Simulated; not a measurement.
# Yb4Sn2, r2SCAN +U: a self-consistent calculation at fixed positions

Program: an electronic-structure code (development build), plane waves with its own PAW datasets. The cell matches entry 1527908 of the Crystallography Open Database, at 1.024 times its volume per atom.

## Input

Lengths are in Å, energies in eV and positions fractional. Keys for the starting density, mixing and convergence are left out.

```yaml
crystal:
  lattice:
    - [5.41408245, 0.0, 0.0]
    - [-2.70704122, 4.68873048, 0.0]
    - [0.0, 0.0, 7.1196545]
  atoms:
    - { symbol: Yb, position: [0.0, 0.0, 0.0] }
    - { symbol: Yb, position: [0.0, 0.0, 0.5] }
    - { symbol: Yb, position: [0.3333, 0.6667, 0.75] }
    - { symbol: Yb, position: [0.6666, 0.3333, 0.25] }
    - { symbol: Sn, position: [0.3333, 0.6667, 0.25] }
    - { symbol: Sn, position: [0.6666, 0.3333, 0.75] }
kpoints:
  mp_grid: { grid: [4, 4, 3], shift: [0.0, 0.0, 0.0] }
magnetization:
  spin_polarized: false
scf:
  occupations: { method: fermi_dirac }
hamiltonian:
  pseudopotentials: { kind: paw }
  xc: r2scan
  hubbard:
    projectors: all-electron-ortho-atomic
    sites: [{ species: Yb, l: f, u: 5.28, j: 0.43 }]
basis:
  ecutwfc: 500
```

## Result

- Free energy: -67303.7096 eV per cell, -11217.2849 eV per atom (its zero depends on the PAW datasets)
- Energy extrapolated to zero smearing: -67303.6937 eV per cell
- Valence electrons: 124
- k-points at the start of the run: 14
- Spin: not polarised

Electrons near each atom are the smooth valence density's integral over a sphere (radii in Å: Yb 1.40, Sn 1.40). The spheres may overlap, only waves up to 11 Å⁻¹ are summed, and the values aren't ionic charges.

| Atom | Electrons |
|---|---|
| Yb 1 | 22.06 |
| Yb 2 | 22.06 |
| Yb 3 | 22.12 |
| Yb 4 | 22.12 |
| Sn 5 | 12.34 |
| Sn 6 | 12.34 |

Eigenvalues of the Hubbard occupation matrices (for one spin):

- Yb 1 4f: 0.99 0.99 0.99 1.00 1.00 1.00 1.00
- Yb 2 4f: 0.99 0.99 0.99 1.00 1.00 1.00 1.00
- Yb 3 4f: 0.99 0.99 0.99 0.99 1.00 1.00 1.00
- Yb 4 4f: 0.99 0.99 0.99 0.99 1.00 1.00 1.00

Long-wave Fourier components of the smooth valence density, as its integral over the cell times exp(-iG·r), in electrons:

| h k l | d, Å | Re | Im |
|---|---|---|---|
| 1 -1 0 | 4.689 | 8.95 | -0.01 |
| 1 0 0 | 4.689 | 8.95 | -0.01 |
| 0 1 0 | 4.689 | 8.97 | 0.00 |
| 1 -1 1 | 3.916 | -15.2 | 0.00 |
| 1 -1 -1 | 3.916 | 15.2 | 0.00 |
| 1 0 1 | 3.916 | 15.2 | 0.00 |
| 1 0 -1 | 3.916 | -15.2 | 0.00 |
| 0 1 1 | 3.916 | -15.2 | 0.00 |
| 0 1 -1 | 3.916 | 15.2 | 0.00 |
| 0 0 2 | 3.560 | -18.9 | 0.00 |
| 1 -1 2 | 2.835 | 55.7 | 0.01 |
| 1 -1 -2 | 2.835 | 55.7 | 0.01 |
| 1 0 2 | 2.835 | 55.7 | 0.01 |
| 1 0 -2 | 2.835 | 55.7 | 0.01 |

This state isn't known to be the ground state.
